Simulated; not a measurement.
# Zn4Se4, a composed functional: a self-consistent calculation at fixed positions

Program: an electronic-structure code (development build), plane waves with its own PAW datasets. The cell is a known structure type with other elements put in, at an estimated volume. It was generated, and needn't be a real material.

## Input

Lengths are in Å, energies in eV and positions fractional. Keys for the starting density, mixing and convergence are left out.

```yaml
crystal:
  lattice:
    - [5.873037, 0.0, 0.0]
    - [0.0, 3.741187, 0.0]
    - [0.0, 0.0, 6.270146]
  atoms:
    - { symbol: Zn, position: [0.05, 0.25, 0.21] }
    - { symbol: Zn, position: [0.45, 0.75, 0.71] }
    - { symbol: Zn, position: [0.55, 0.25, 0.29] }
    - { symbol: Zn, position: [0.95, 0.75, 0.79] }
    - { symbol: Se, position: [0.21, 0.25, 0.58] }
    - { symbol: Se, position: [0.29, 0.75, 0.08] }
    - { symbol: Se, position: [0.71, 0.25, 0.92] }
    - { symbol: Se, position: [0.79, 0.75, 0.42] }
kpoints:
  mp_grid: { grid: [2, 4, 2], shift: [0, 0, 0] }
magnetization:
  spin_polarized: false
scf:
  occupations: { method: fermi_dirac }
hamiltonian:
  pseudopotentials: { kind: paw }
  xc: { exchange: pbe, correlation: pbe, exx: { coeff: 0.099 } }
basis:
  ecutwfc: 420
```

## Result

The hybrid ran on the mesh above. Its free energy and density were then corrected to a 3×5×3 mesh, by adding the change that a PBE run showed between the two meshes.

- Free energy: -35157.1700 eV per cell, -4394.6463 eV per atom (its zero depends on the PAW datasets)
- Valence electrons: 112
- k-points at the start of the run: 12
- Spin: not polarised

Electrons near each atom are the smooth valence density's integral over a sphere (radii in Å: Zn 1.40, Se 1.40). The spheres may overlap, only waves up to 11 Å⁻¹ are summed, and the values aren't ionic charges.

| Atom | Electrons |
|---|---|
| Zn 1 | 11.33 |
| Zn 2 | 11.33 |
| Zn 3 | 11.33 |
| Zn 4 | 11.33 |
| Se 5 | 15.24 |
| Se 6 | 15.24 |
| Se 7 | 15.24 |
| Se 8 | 15.24 |

Long-wave Fourier components of the smooth valence density, as its integral over the cell times exp(-iG·r), in electrons:

| h k l | d, Å | Re | Im |
|---|---|---|---|
| 1 0 1 | 4.286 | -2.06 | 0.00 |
| 1 0 -1 | 4.286 | -2.06 | 0.00 |
| 0 1 1 | 3.213 | -11.8 | 0.00 |
| 0 1 -1 | 3.213 | 11.8 | 0.00 |
| 0 0 2 | 3.135 | -6.08 | 0.00 |
| 2 0 0 | 2.937 | -11.0 | 0.00 |
| 1 1 1 | 2.819 | 33.0 | 0.00 |
| 1 1 -1 | 2.819 | 33.0 | 0.00 |
| 1 -1 1 | 2.819 | -33.0 | 0.00 |
| 1 -1 -1 | 2.819 | -33.0 | 0.00 |
| 1 0 2 | 2.766 | -38.6 | 0.00 |
| 1 0 -2 | 2.766 | 38.6 | 0.00 |
| 2 0 1 | 2.659 | -8.70 | 0.00 |
| 2 0 -1 | 2.659 | 8.70 | 0.00 |

This state isn't known to be the ground state.
